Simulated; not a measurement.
# Al10In6, r2SCAN: a self-consistent calculation at fixed positions

Program: an electronic-structure code (development build), plane waves with its own PAW datasets. The cell is a slab in vacuum. It was generated, and needn't be a real material.

## Input

Lengths are in Å, energies in eV and positions fractional. Keys for the starting density, mixing and convergence are left out.

```yaml
crystal:
  lattice:
    - [10.949042, 0.0, 0.0]
    - [-0.742293, -6.053842, 0.0]
    - [0.0, 0.0, 13.793703]
  atoms:
    - { symbol: Al, position: [0.511378, 0.131496, 0.30162] }
    - { symbol: Al, position: [0.192239, 0.025397, 0.06535] }
    - { symbol: Al, position: [0.020024, 0.721104, 0.28308] }
    - { symbol: Al, position: [0.683354, 0.454505, 0.077641] }
    - { symbol: Al, position: [0.40222, 0.82194, 0.051191] }
    - { symbol: Al, position: [0.873977, 0.211692, 0.100437] }
    - { symbol: Al, position: [0.312963, 0.333529, 0.313899] }
    - { symbol: Al, position: [0.835169, 0.917786, 0.264492] }
    - { symbol: Al, position: [0.526917, 0.595038, 0.287215] }
    - { symbol: Al, position: [0.17919, 0.562635, 0.076357] }
    - { symbol: In, position: [0.937977, 0.746152, 0.072625] }
    - { symbol: In, position: [0.411348, 0.343276, 0.106047] }
    - { symbol: In, position: [0.769039, 0.428605, 0.289017] }
    - { symbol: In, position: [0.289591, 0.828349, 0.259376] }
    - { symbol: In, position: [0.642967, 0.928283, 0.138206] }
    - { symbol: In, position: [0.066916, 0.228035, 0.226566] }
kpoints:
  mp_grid: { grid: [2, 3, 1], shift: [0.5, 0.0, 0.0] }
magnetization:
  spin_polarized: false
scf:
  occupations: { method: gaussian, width: 0.1125 }
  lower_state_search: "off"
hamiltonian:
  pseudopotentials: { kind: paw }
  xc: r2scan
basis:
  ecutwfc: 500
```

## Result

- Free energy: -39065.6625 eV per cell, -2441.6039 eV per atom (its zero depends on the PAW datasets)
- Energy extrapolated to zero smearing: -39065.6372 eV per cell
- Valence electrons: 108
- k-points at the start of the run: 3
- Spin: not polarised

Electrons near each atom are the smooth valence density's integral over a sphere (radii in Å: Al 1.40, In 1.40). The spheres may overlap, only waves up to 11 Å⁻¹ are summed, and the values aren't ionic charges.

| Atom | Electrons |
|---|---|
| Al 1 | 1.81 |
| Al 2 | 1.81 |
| Al 3 | 1.83 |
| Al 4 | 1.75 |
| Al 5 | 1.79 |
| Al 6 | 1.86 |
| Al 7 | 1.83 |
| Al 8 | 1.93 |
| Al 9 | 1.79 |
| Al 10 | 1.78 |
| In 11 | 11.38 |
| In 12 | 11.40 |
| In 13 | 11.37 |
| In 14 | 11.39 |
| In 15 | 11.46 |
| In 16 | 11.45 |

Long-wave Fourier components of the smooth valence density, as its integral over the cell times exp(-iG·r), in electrons:

| h k l | d, Å | Re | Im |
|---|---|---|---|
| 0 0 1 | 13.794 | 36.3 | -79.7 |
| 1 0 0 | 10.868 | 1.39 | 1.15 |
| 1 0 1 | 8.537 | 0.34 | -0.17 |
| 1 0 -1 | 8.537 | -0.33 | 1.83 |
| 0 0 2 | 6.897 | -27.8 | -31.7 |
| 0 1 0 | 6.054 | 0.02 | 1.26 |
| 1 0 2 | 5.823 | -1.09 | 5.45 |
| 1 0 -2 | 5.823 | -3.37 | 0.04 |
| 1 -1 0 | 5.585 | 1.20 | -7.49 |
| 0 1 1 | 5.543 | 1.12 | 4.56 |
| 0 1 -1 | 5.543 | 6.08 | 5.55 |
| 2 0 0 | 5.434 | -2.73 | 7.54 |
| 1 -1 1 | 5.177 | 7.04 | 1.09 |
| 1 -1 -1 | 5.177 | 11.6 | -4.16 |

This state isn't known to be the ground state.
